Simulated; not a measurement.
# W6Mg6, a composed functional: a self-consistent calculation at fixed positions

Program: an electronic-structure code (development build), plane waves with its own PAW datasets. The cell is a slab in vacuum. It was generated, and needn't be a real material.

## Input

Lengths are in Å, energies in eV and positions fractional. Keys for the starting density, mixing and convergence are left out.

```yaml
crystal:
  lattice:
    - [5.553198, 0.0, 0.0]
    - [-0.097601, -4.572048, 0.0]
    - [0.0, 0.0, 29.31886053]
  atoms:
    - { symbol: W, position: [0.194841, 0.953327, 0.29272091] }
    - { symbol: W, position: [0.17098, 0.952375, 0.46513178] }
    - { symbol: W, position: [0.181066, 0.006922, 0.62607828] }
    - { symbol: W, position: [0.815285, 0.004316, 0.37355643] }
    - { symbol: W, position: [0.796306, 0.000392, 0.53879335] }
    - { symbol: W, position: [0.83518, 0.05952, 0.71008423] }
    - { symbol: Mg, position: [0.724824, 0.520159, 0.28991577] }
    - { symbol: Mg, position: [0.683733, 0.531877, 0.44243049] }
    - { symbol: Mg, position: [0.691277, 0.542724, 0.62714055] }
    - { symbol: Mg, position: [0.26269, 0.504827, 0.37492196] }
    - { symbol: Mg, position: [0.292497, 0.585726, 0.54230839] }
    - { symbol: Mg, position: [0.370291, 0.502319, 0.70166279] }
kpoints:
  mp_grid: { grid: [3, 4, 1], shift: [0.5, 0.5, 0.0] }
magnetization:
  spin_polarized: false
scf:
  occupations: { method: fermi_dirac }
  lower_state_search: "off"
hamiltonian:
  pseudopotentials: { kind: paw }
  xc: { exchange: r2scan, correlation: pbesol }
efield:
  axis: 3
  dipole_correction: true
basis:
  ecutwfc: 500
```

## Result

- Free energy: -73991.6969 eV per cell, -6165.9747 eV per atom (its zero depends on the PAW datasets)
- Energy extrapolated to zero smearing: -73991.4488 eV per cell
- Valence electrons: 144
- k-points at the start of the run: 6
- Spin: not polarised

Electrons near each atom are the smooth valence density's integral over a sphere (radii in Å: W 1.40, Mg 1.40). The spheres may overlap, only waves up to 11 Å⁻¹ are summed, and the values aren't ionic charges.

| Atom | Electrons |
|---|---|
| W 1 | 11.80 |
| W 2 | 11.78 |
| W 3 | 11.75 |
| W 4 | 11.77 |
| W 5 | 11.75 |
| W 6 | 11.79 |
| Mg 7 | 8.59 |
| Mg 8 | 8.67 |
| Mg 9 | 8.64 |
| Mg 10 | 8.63 |
| Mg 11 | 8.69 |
| Mg 12 | 8.65 |

Long-wave Fourier components of the smooth valence density, as its integral over the cell times exp(-iG·r), in electrons:

| h k l | d, Å | Re | Im |
|---|---|---|---|
| 0 0 1 | 29.319 | -92.0 | -0.58 |
| 0 0 2 | 14.659 | -0.78 | 0.46 |
| 0 0 3 | 9.773 | 34.0 | -0.44 |
| 0 0 4 | 7.330 | -2.13 | 1.16 |
| 0 0 5 | 5.864 | -21.3 | -1.07 |
| 1 0 0 | 5.552 | 10.9 | 1.34 |
| 1 0 1 | 5.455 | -9.54 | -3.44 |
| 1 0 -1 | 5.455 | -4.93 | 4.30 |
| 1 0 2 | 5.192 | -0.82 | 1.04 |
| 1 0 -2 | 5.192 | 2.46 | -6.36 |
| 0 0 6 | 4.886 | 2.45 | -1.53 |
| 1 0 3 | 4.827 | 7.41 | 1.87 |
| 1 0 -3 | 4.827 | -4.72 | 1.64 |
| 0 1 0 | 4.572 | 12.4 | 11.2 |

This state isn't known to be the ground state.
